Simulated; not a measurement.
# Sb4Na4Ti4O2, a composed functional: a self-consistent calculation at fixed positions

Program: an electronic-structure code (development build), plane waves with its own PAW datasets. The cell is a slab in vacuum. It was generated, and needn't be a real material.

## Input

Lengths are in Å, energies in eV and positions fractional. Keys for the starting density, mixing and convergence are left out.

```yaml
crystal:
  lattice:
    - [8.612386, 0.0, 0.0]
    - [0.995361, 3.818387, 0.0]
    - [0.0, 0.0, 23.98864363]
  atoms:
    - { symbol: Sb, position: [0.80563, 0.136701, 0.37576018] }
    - { symbol: Sb, position: [0.888563, 0.033371, 0.55025405] }
    - { symbol: Sb, position: [0.448399, 0.811091, 0.64566567] }
    - { symbol: Sb, position: [0.326255, 0.901642, 0.50417588] }
    - { symbol: Na, position: [0.394495, 0.251833, 0.40551732] }
    - { symbol: Na, position: [0.561997, 0.21242, 0.57206162] }
    - { symbol: Na, position: [0.737035, 0.654312, 0.47346593] }
    - { symbol: Na, position: [0.806705, 0.609667, 0.6345199] }
    - { symbol: Ti, position: [0.045504, 0.489021, 0.35433433] }
    - { symbol: Ti, position: [0.140641, 0.449678, 0.51773621] }
    - { symbol: Ti, position: [0.066214, 0.985351, 0.44010966] }
    - { symbol: Ti, position: [0.190777, 0.859541, 0.59586567] }
    - { symbol: O, position: [0.068133, 0.444543, 0.42561849] }
    - { symbol: O, position: [0.23029, 0.401452, 0.60714626] }
kpoints:
  mp_grid: { grid: [2, 5, 1], shift: [0.0, 0.5, 0.0] }
magnetization:
  spin_polarized: false
scf:
  occupations: { method: fermi_dirac, width: 0.0486 }
  lower_state_search: "off"
hamiltonian:
  pseudopotentials: { kind: paw }
  xc: { exchange: rpw86, correlation: pbe }
efield:
  axis: 3
  dipole_correction: true
  amplitude: 0.005
basis:
  ecutwfc: 420
```

## Result

- Free energy: -43350.1880 eV per cell, -3096.4420 eV per atom (its zero depends on the PAW datasets)
- Energy extrapolated to zero smearing: -43350.1498 eV per cell
- Valence electrons: 156
- k-points at the start of the run: 6
- Spin: not polarised

Electrons near each atom are the smooth valence density's integral over a sphere (radii in Å: Sb 1.40, Na 1.40, Ti 1.40, O 0.95). The spheres may overlap, only waves up to 11 Å⁻¹ are summed, and the values aren't ionic charges.

| Atom | Electrons |
|---|---|
| Sb 1 | 13.22 |
| Sb 2 | 13.36 |
| Sb 3 | 13.19 |
| Sb 4 | 13.61 |
| Na 5 | 8.26 |
| Na 6 | 8.50 |
| Na 7 | 8.35 |
| Na 8 | 8.33 |
| Ti 9 | 11.40 |
| Ti 10 | 11.32 |
| Ti 11 | 11.49 |
| Ti 12 | 11.76 |
| O 13 | 5.88 |
| O 14 | 5.68 |

Long-wave Fourier components of the smooth valence density, as its integral over the cell times exp(-iG·r), in electrons:

| h k l | d, Å | Re | Im |
|---|---|---|---|
| 0 0 1 | 23.989 | -129 | 5.75 |
| 0 0 2 | 11.994 | 64.0 | -8.67 |
| 1 0 0 | 8.334 | 21.1 | -15.0 |
| 0 0 3 | 7.996 | -0.86 | 8.09 |
| 1 0 1 | 7.872 | -12.4 | -4.26 |
| 1 0 -1 | 7.872 | -25.6 | 33.6 |
| 1 0 2 | 6.844 | 4.28 | 9.58 |
| 1 0 -2 | 6.844 | 22.2 | -36.5 |
| 0 0 4 | 5.997 | -30.0 | -5.72 |
| 1 0 3 | 5.770 | -0.14 | 0.57 |
| 1 0 -3 | 5.770 | -11.5 | 21.4 |
| 1 0 4 | 4.868 | 0.27 | -14.3 |
| 1 0 -4 | 4.868 | -1.56 | 0.16 |
| 0 0 5 | 4.798 | 24.1 | 3.87 |

This state isn't known to be the ground state.
